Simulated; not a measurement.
# Ge6Co6Fe, a composed functional: a self-consistent calculation at fixed positions

Program: an electronic-structure code (development build), plane waves with its own PAW datasets. The cell is disordered. It was generated, and needn't be a real material.

## Input

Lengths are in Å, energies in eV and positions fractional. Keys for the starting density, mixing and convergence are left out.

```yaml
crystal:
  lattice:
    - [5.968711, 0.46568, 0.979852]
    - [0.732863, 5.399662, -1.267238]
    - [-0.05876, -0.345983, 5.596978]
  atoms:
    - { symbol: Ge, position: [0.645017, 0.853224, 0.89302] }
    - { symbol: Ge, position: [0.975901, 0.111822, 0.140225] }
    - { symbol: Co, position: [0.341348, 0.746824, 0.144128] }
    - { symbol: Co, position: [0.003973, 0.912147, 0.698173] }
    - { symbol: Co, position: [0.854028, 0.291425, 0.590666] }
    - { symbol: Co, position: [0.629688, 0.03572, 0.34097] }
    - { symbol: Co, position: [0.015568, 0.539304, 0.345779] }
    - { symbol: Co, position: [0.66897, 0.357991, 0.024235] }
    - { symbol: Ge, position: [0.341972, 0.198491, 0.144765] }
    - { symbol: Ge, position: [0.992901, 0.552182, 0.929074] }
    - { symbol: Fe, position: [0.594765, 0.65172, 0.463464] }
    - { symbol: Ge, position: [0.300491, 0.437353, 0.578598] }
    - { symbol: Ge, position: [0.34868, 0.068099, 0.705013] }
kpoints:
  mp_grid: { grid: [3, 4, 4], shift: [0.0, 0.5, 0.5] }
magnetization:
  spin_polarized: false
scf:
  occupations: { method: fermi_dirac }
  lower_state_search: "off"
hamiltonian:
  pseudopotentials: { kind: paw }
  xc: { exchange: { b88: 0.68, slater: 0.32 }, correlation: pbesol }
basis:
  ecutwfc: 420
```

## Result

- Free energy: -60721.8962 eV per cell, -4670.9151 eV per atom (its zero depends on the PAW datasets)
- Energy extrapolated to zero smearing: -60721.5891 eV per cell
- Valence electrons: 202
- k-points at the start of the run: 24
- Spin: not polarised

Electrons near each atom are the smooth valence density's integral over a sphere (radii in Å: Ge 1.40, Co 1.39, Fe 1.40). The spheres may overlap, only waves up to 11 Å⁻¹ are summed, and the values aren't ionic charges.

| Atom | Electrons |
|---|---|
| Ge 1 | 13.43 |
| Ge 2 | 13.41 |
| Co 3 | 16.58 |
| Co 4 | 16.82 |
| Co 5 | 16.83 |
| Co 6 | 16.98 |
| Co 7 | 17.05 |
| Co 8 | 16.84 |
| Ge 9 | 13.72 |
| Ge 10 | 13.25 |
| Fe 11 | 15.86 |
| Ge 12 | 13.39 |
| Ge 13 | 13.42 |

Long-wave Fourier components of the smooth valence density, as its integral over the cell times exp(-iG·r), in electrons:

| h k l | d, Å | Re | Im |
|---|---|---|---|
| 1 0 0 | 5.854 | 0.97 | 10.4 |
| 0 0 1 | 5.258 | -2.47 | -9.05 |
| 0 1 0 | 5.228 | -0.16 | -6.89 |
| 0 1 -1 | 4.493 | 9.93 | -7.44 |
| 1 1 0 | 4.411 | -7.10 | -4.75 |
| 1 0 1 | 4.385 | -4.92 | 11.6 |
| 1 1 -1 | 3.588 | 4.81 | -5.65 |
| 1 0 -1 | 3.565 | -0.84 | -14.8 |
| 1 -1 1 | 3.541 | 8.61 | 3.27 |
| 1 -1 0 | 3.533 | -19.3 | 6.43 |
| 0 1 1 | 3.228 | 4.98 | 7.61 |
| 1 1 1 | 3.203 | 6.47 | -1.60 |
| 2 0 0 | 2.927 | 14.9 | 4.67 |
| 2 1 0 | 2.833 | 21.6 | 19.7 |

This state isn't known to be the ground state.
